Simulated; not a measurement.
# BaHf2CoO5, r2SCAN +U: a self-consistent calculation at fixed positions

Program: an electronic-structure code (development build), plane waves with its own PAW datasets. The cell is a known structure type with other elements put in, then strained and with its atoms displaced. It was generated, and needn't be a real material.

## Input

Lengths are in Å, energies in eV and positions fractional. Keys for the starting density, mixing and convergence are left out.

```yaml
crystal:
  lattice:
    - [0.013277, 5.553991, 0.081119]
    - [3.501654, 0.008489, -0.08878]
    - [1.895019, 2.700883, -5.598783]
  atoms:
    - { symbol: Ba, position: [0.971159, 0.013487, 0.034717] }
    - { symbol: Hf, position: [0.694477, 0.248824, 0.616314] }
    - { symbol: Hf, position: [0.30383, 0.784974, 0.413932] }
    - { symbol: Co, position: [0.503544, 0.520762, 0.037688] }
    - { symbol: O, position: [0.485798, 0.001367, 0.990123] }
    - { symbol: O, position: [0.069939, 0.348605, 0.306596] }
    - { symbol: O, position: [0.610629, 0.33632, 0.251973] }
    - { symbol: O, position: [0.898599, 0.597666, 0.730151] }
    - { symbol: O, position: [0.391458, 0.652922, 0.718148] }
kpoints:
  mp_grid: { grid: [4, 6, 3], shift: [0.0, 0.0, 0.5] }
magnetization:
  spin_polarized: false
scf:
  occupations: { method: fermi_dirac, width: 0.0743 }
  lower_state_search: "off"
hamiltonian:
  pseudopotentials: { kind: paw }
  xc: r2scan
  hubbard:
    projectors: all-electron-ortho-atomic
    sites: [{ species: Co, l: d, u_eff: 2.03 }]
basis:
  ecutwfc: 500
```

## Result

- Free energy: -45410.8240 eV per cell, -5045.6471 eV per atom (its zero depends on the PAW datasets)
- Energy extrapolated to zero smearing: -45410.7885 eV per cell
- Valence electrons: 109
- k-points at the start of the run: 38
- Spin: not polarised

Electrons near each atom are the smooth valence density's integral over a sphere (radii in Å: Ba 1.40, Hf 1.40, Co 1.39, O 0.95). The spheres may overlap, only waves up to 11 Å⁻¹ are summed, and the values aren't ionic charges.

| Atom | Electrons |
|---|---|
| Ba 1 | 7.57 |
| Hf 2 | 24.04 |
| Hf 3 | 23.97 |
| Co 4 | 18.82 |
| O 5 | 6.01 |
| O 6 | 5.72 |
| O 7 | 5.88 |
| O 8 | 5.74 |
| O 9 | 5.73 |

Eigenvalues of the Hubbard occupation matrices (for one spin):

- Co 4 3d: 0.29 0.75 0.92 0.94 0.97

Long-wave Fourier components of the smooth valence density, as its integral over the cell times exp(-iG·r), in electrons:

| h k l | d, Å | Re | Im |
|---|---|---|---|
| 0 0 1 | 5.588 | -12.5 | -1.18 |
| 1 0 0 | 5.031 | -27.8 | 1.91 |
| 1 0 1 | 4.916 | -25.8 | 4.72 |
| 0 1 1 | 3.387 | 2.20 | -1.14 |
| 0 1 0 | 3.292 | -12.1 | -0.43 |
| 1 0 -1 | 3.136 | 13.3 | 2.68 |
| 1 0 2 | 3.053 | 16.2 | 0.74 |
| 1 1 1 | 2.968 | -21.0 | 1.01 |
| 1 -1 0 | 2.952 | -25.2 | -1.73 |
| 0 0 2 | 2.794 | 11.7 | -7.92 |
| 2 0 1 | 2.776 | 34.7 | -6.10 |
| 1 -1 -1 | 2.675 | 30.6 | 7.94 |
| 1 1 2 | 2.651 | 28.9 | -16.5 |
| 0 1 2 | 2.616 | -17.4 | 15.2 |

This state isn't known to be the ground state.
